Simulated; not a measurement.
# Os2B4, a composed functional: a self-consistent calculation at fixed positions

Program: an electronic-structure code (development build), plane waves with its own PAW datasets. The cell matches entry 1510803 of the Crystallography Open Database, at 0.971 times its volume per atom.

## Input

Lengths are in Å, energies in eV and positions fractional. Keys for the starting density, mixing and convergence are left out.

```yaml
crystal:
  lattice:
    - [4.6383614, 0.0, 0.0]
    - [0.0, 2.84401664, 0.0]
    - [0.0, 0.0, 4.05609058]
  atoms:
    - { symbol: Os, position: [0.25, 0.25, 0.1535] }
    - { symbol: Os, position: [0.75, 0.75, 0.8465] }
    - { symbol: B, position: [0.058, 0.25, 0.632] }
    - { symbol: B, position: [0.442, 0.25, 0.632] }
    - { symbol: B, position: [0.558, 0.75, 0.368] }
    - { symbol: B, position: [0.942, 0.75, 0.368] }
kpoints:
  mp_grid: { grid: [4, 6, 5], shift: [0.5, 0.5, 0.0] }
magnetization:
  spin_polarized: false
scf:
  occupations: { method: gaussian, width: 0.1749 }
  lower_state_search: "off"
hamiltonian:
  pseudopotentials: { kind: paw }
  xc: { exchange: { pbe: 0.2, b88: 0.8 }, correlation: pbesol }
basis:
  ecutwfc: 420
```

## Result

- Free energy: -23489.5976 eV per cell, -3914.9329 eV per atom (its zero depends on the PAW datasets)
- Energy extrapolated to zero smearing: -23489.5855 eV per cell
- Valence electrons: 44
- k-points at the start of the run: 18
- Spin: not polarised

Electrons near each atom are the smooth valence density's integral over a sphere (radii in Å: Os 1.40, B 1.15). The spheres may overlap, only waves up to 11 Å⁻¹ are summed, and the values aren't ionic charges.

| Atom | Electrons |
|---|---|
| Os 1 | 15.50 |
| Os 2 | 15.50 |
| B 3 | 3.51 |
| B 4 | 3.51 |
| B 5 | 3.51 |
| B 6 | 3.51 |

Long-wave Fourier components of the smooth valence density, as its integral over the cell times exp(-iG·r), in electrons:

| h k l | d, Å | Re | Im |
|---|---|---|---|
| 0 0 1 | 4.056 | 7.82 | 0.00 |
| 1 0 1 | 3.053 | -13.7 | 0.00 |
| 1 0 -1 | 3.053 | 13.7 | 0.00 |
| 1 1 0 | 2.425 | -15.4 | 0.00 |
| 1 -1 0 | 2.425 | 15.4 | 0.00 |
| 0 1 1 | 2.329 | -8.40 | 0.00 |
| 0 1 -1 | 2.329 | 8.40 | 0.00 |
| 2 0 0 | 2.319 | -10.6 | 0.00 |
| 1 1 1 | 2.081 | -5.55 | 0.00 |
| 1 1 -1 | 2.081 | -5.55 | 0.00 |
| 1 -1 1 | 2.081 | 5.55 | 0.00 |
| 1 -1 -1 | 2.081 | 5.55 | 0.00 |
| 0 0 2 | 2.028 | -4.12 | 0.00 |
| 2 0 1 | 2.013 | -6.93 | 0.00 |

This state isn't known to be the ground state.
